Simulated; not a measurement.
# Co2Zn2, r2SCAN with spin-orbit coupling: a self-consistent calculation at fixed positions

Program: an electronic-structure code (development build), plane waves with its own PAW datasets. The cell is a known structure type with other elements put in, at an estimated volume. It was generated, and needn't be a real material.

## Input

Lengths are in Å, energies in eV and positions fractional. Keys for the starting density, mixing and convergence are left out.

```yaml
crystal:
  lattice:
    - [1.705973, 2.954827, 0.0]
    - [-1.705973, 2.954827, 0.0]
    - [0.0, 0.0, 4.529937]
  atoms:
    - { symbol: Co, position: [0.0, 0.0, 0.0], spin: 3, spin_axis: [0.0, 0.0, 1.0] }
    - { symbol: Co, position: [0.0, 0.0, 0.5], spin: 3, spin_axis: [0.0, 0.0, 1.0] }
    - { symbol: Zn, position: [0.3333, 0.3334, 0.25] }
    - { symbol: Zn, position: [0.6666, 0.6667, 0.75] }
kpoints:
  mp_grid: { grid: [6, 6, 4], shift: [0.0, 0.0, 0.5] }
magnetization:
  noncollinear: true
  spin_orbit: true
scf:
  occupations: { method: methfessel_paxton, width: 0.0253 }
hamiltonian:
  pseudopotentials: { kind: paw_fr }
  xc: r2scan
basis:
  ecutwfc: 500
```

## Result

- Free energy: -16903.7204 eV per cell, -4225.9301 eV per atom (its zero depends on the PAW datasets)
- Energy extrapolated to zero smearing: -16903.7204 eV per cell
- Valence electrons: 58
- k-points at the start of the run: 42
- Spin: spinor wavefunctions
- Total spin moment of the cell: about (0.0, 0.0, 2.6) μB

Electrons near each atom are the smooth valence density's integral over a sphere (radii in Å: Co 1.39, Zn 1.40). The spheres may overlap, only waves up to 11 Å⁻¹ are summed, and the values aren't ionic charges. The spin moments are the program's own, under a smooth weight round each atom that overlaps its neighbours', so an atom can show some of a neighbour's spin and they needn't add up to the total.

| Atom | Electrons | Spin moment (x, y, z), μB |
|---|---|---|
| Co 1 | 17.32 | 0.00, 0.00, 1.34 |
| Co 2 | 17.32 | 0.00, 0.00, 1.34 |
| Zn 3 | 11.99 | 0.00, 0.00, 0.04 |
| Zn 4 | 11.99 | 0.00, 0.00, 0.04 |

Long-wave Fourier components of the smooth valence density, as its integral over the cell times exp(-iG·r), in electrons:

| h k l | d, Å | Re | Im |
|---|---|---|---|
| 0 1 0 | 2.955 | 16.7 | 0.00 |
| 1 0 0 | 2.955 | 16.7 | 0.00 |
| 1 1 0 | 2.955 | 16.7 | 0.00 |
| 0 1 1 | 2.475 | -13.0 | 0.00 |
| 0 1 -1 | 2.475 | 13.0 | 0.00 |
| 1 0 1 | 2.475 | -13.0 | 0.00 |
| 1 0 -1 | 2.475 | 13.0 | 0.00 |
| 1 1 1 | 2.475 | 12.9 | 0.00 |
| 1 1 -1 | 2.475 | -12.9 | 0.00 |
| 0 0 2 | 2.265 | 7.09 | 0.00 |
| 0 1 2 | 1.798 | 23.1 | 0.00 |
| 0 1 -2 | 1.798 | 23.1 | 0.00 |
| 1 0 2 | 1.798 | 23.1 | 0.00 |
| 1 0 -2 | 1.798 | 23.1 | 0.00 |

A later search on this cell and these settings reached a state 2.1 meV per atom lower, so the state above isn't the ground state.
